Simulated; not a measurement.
# LaSn3, PBE: a self-consistent calculation at fixed positions

Program: an electronic-structure code (development build), plane waves with its own PAW datasets. The cell matches entry 1539055 of the Crystallography Open Database, at 1.006 times its volume per atom.

## Input

Lengths are in Å, energies in eV and positions fractional. Keys for the starting density, mixing and convergence are left out.

```yaml
crystal:
  lattice:
    - [4.79162288, 0.0, 0.0]
    - [0.0, 4.79162288, 0.0]
    - [0.0, 0.0, 4.79162288]
  atoms:
    - { symbol: La, position: [0.0, 0.0, 0.0] }
    - { symbol: Sn, position: [0.0, 0.5, 0.5] }
    - { symbol: Sn, position: [0.5, 0.0, 0.5] }
    - { symbol: Sn, position: [0.5, 0.5, 0.0] }
kpoints:
  mp_grid: { grid: [4, 4, 4], shift: [0.5, 0.5, 0.5] }
magnetization:
  spin_polarized: false
scf:
  occupations: { method: methfessel_paxton, width: 0.0896 }
  lower_state_search: "off"
hamiltonian:
  pseudopotentials: { kind: paw }
  xc: pbe
basis:
  ecutwfc: 420
```

## Result

- Free energy: -24325.0670 eV per cell, -6081.2667 eV per atom (its zero depends on the PAW datasets)
- Energy extrapolated to zero smearing: -24325.0689 eV per cell
- Valence electrons: 53
- k-points at the start of the run: 4
- Spin: not polarised

Electrons near each atom are the smooth valence density's integral over a sphere (radii in Å: La 1.40, Sn 1.40). The spheres may overlap, only waves up to 11 Å⁻¹ are summed, and the values aren't ionic charges.

| Atom | Electrons |
|---|---|
| La 1 | 8.26 |
| Sn 2 | 12.21 |
| Sn 3 | 12.21 |
| Sn 4 | 12.21 |

Long-wave Fourier components of the smooth valence density, as its integral over the cell times exp(-iG·r), in electrons:

| h k l | d, Å | Re | Im |
|---|---|---|---|
| 0 0 1 | 4.792 | -3.90 | 0.00 |
| 0 1 0 | 4.792 | -3.90 | 0.00 |
| 1 0 0 | 4.792 | -3.90 | 0.00 |
| 0 1 1 | 3.388 | -4.23 | 0.00 |
| 0 1 -1 | 3.388 | -4.23 | 0.00 |
| 1 0 1 | 3.388 | -4.23 | 0.00 |
| 1 0 -1 | 3.388 | -4.23 | 0.00 |
| 1 1 0 | 3.388 | -4.23 | 0.00 |
| 1 -1 0 | 3.388 | -4.23 | 0.00 |
| 1 1 1 | 2.766 | 26.0 | 0.00 |
| 1 1 -1 | 2.766 | 26.0 | 0.00 |
| 1 -1 1 | 2.766 | 26.0 | 0.00 |
| 1 -1 -1 | 2.766 | 26.0 | 0.00 |
| 0 0 2 | 2.396 | 21.9 | 0.00 |

This state isn't known to be the ground state.
